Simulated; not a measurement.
# Ge2Ni2U, PBE: a self-consistent calculation at fixed positions

Program: an electronic-structure code (development build), plane waves with its own PAW datasets. The cell is a known structure type with other elements put in, at an estimated volume. It was generated, and needn't be a real material.

## Input

Lengths are in Å, energies in eV and positions fractional. Keys for the starting density, mixing and convergence are left out.

```yaml
crystal:
  lattice:
    - [2.04846608, 3.54804663, 0.0]
    - [-2.04846608, 3.54804663, 0.0]
    - [0.0, 0.0, 6.68647578]
  atoms:
    - { symbol: Ge, position: [0.3333, 0.3334, 0.27192] }
    - { symbol: Ge, position: [0.6667, 0.6666, 0.72808] }
    - { symbol: Ni, position: [0.3333, 0.3334, 0.6387] }
    - { symbol: Ni, position: [0.6667, 0.6666, 0.3613] }
    - { symbol: U, position: [0.0, 0.0, 0.0] }
kpoints:
  mp_grid: { grid: [5, 5, 3], shift: [0.0, 0.0, 0.0] }
magnetization:
  spin_polarized: true
scf:
  occupations: { method: fermi_dirac }
hamiltonian:
  pseudopotentials: { kind: paw }
  xc: pbe
basis:
  ecutwfc: 420
```

## Result

- Free energy: -34360.6556 eV per cell, -6872.1311 eV per atom (its zero depends on the PAW datasets)
- Energy extrapolated to zero smearing: -34360.5180 eV per cell
- Valence electrons: 78
- k-points at the start of the run: 24
- Spin: collinear
- Total spin moment of the cell: about 2.4 μB

Electrons near each atom are the smooth valence density's integral over a sphere (radii in Å: Ge 1.40, Ni 1.38, U 1.40). The spheres may overlap, only waves up to 11 Å⁻¹ are summed, and the values aren't ionic charges. The spin moments are the program's own, from other spheres that don't overlap.

| Atom | Electrons | Spin moment, μB |
|---|---|---|
| Ge 1 | 13.19 | -0.01 |
| Ge 2 | 13.19 | -0.01 |
| Ni 3 | 17.60 | 0.03 |
| Ni 4 | 17.60 | 0.03 |
| U 5 | 10.80 | 2.06 |

Long-wave Fourier components of the smooth valence density, as the integral over the cell of the density times exp(-iG·r), in electrons:

| h k l | d, Å | Re | Im |
|---|---|---|---|
| 0 0 1 | 6.686 | -14.0 | 0.00 |
| 0 1 0 | 3.548 | -18.3 | 0.00 |
| 1 1 0 | 3.548 | -18.2 | 0.00 |
| 1 0 0 | 3.548 | -18.2 | 0.00 |
| 0 0 2 | 3.343 | -18.2 | 0.00 |
| 0 1 1 | 3.134 | 17.4 | 0.00 |
| 0 1 -1 | 3.134 | 14.6 | 0.00 |
| 1 1 1 | 3.134 | 14.6 | 0.00 |
| 1 1 -1 | 3.134 | 17.4 | 0.00 |
| 1 0 1 | 3.134 | 17.4 | 0.00 |
| 1 0 -1 | 3.134 | 14.6 | 0.00 |
| 0 1 2 | 2.433 | -2.71 | 0.00 |
| 0 1 -2 | 2.433 | 30.5 | 0.00 |
| 1 0 2 | 2.433 | -2.73 | 0.00 |

This state isn't known to be the ground state. An open f shell has many self-consistent states, and a run often ends in a higher one.
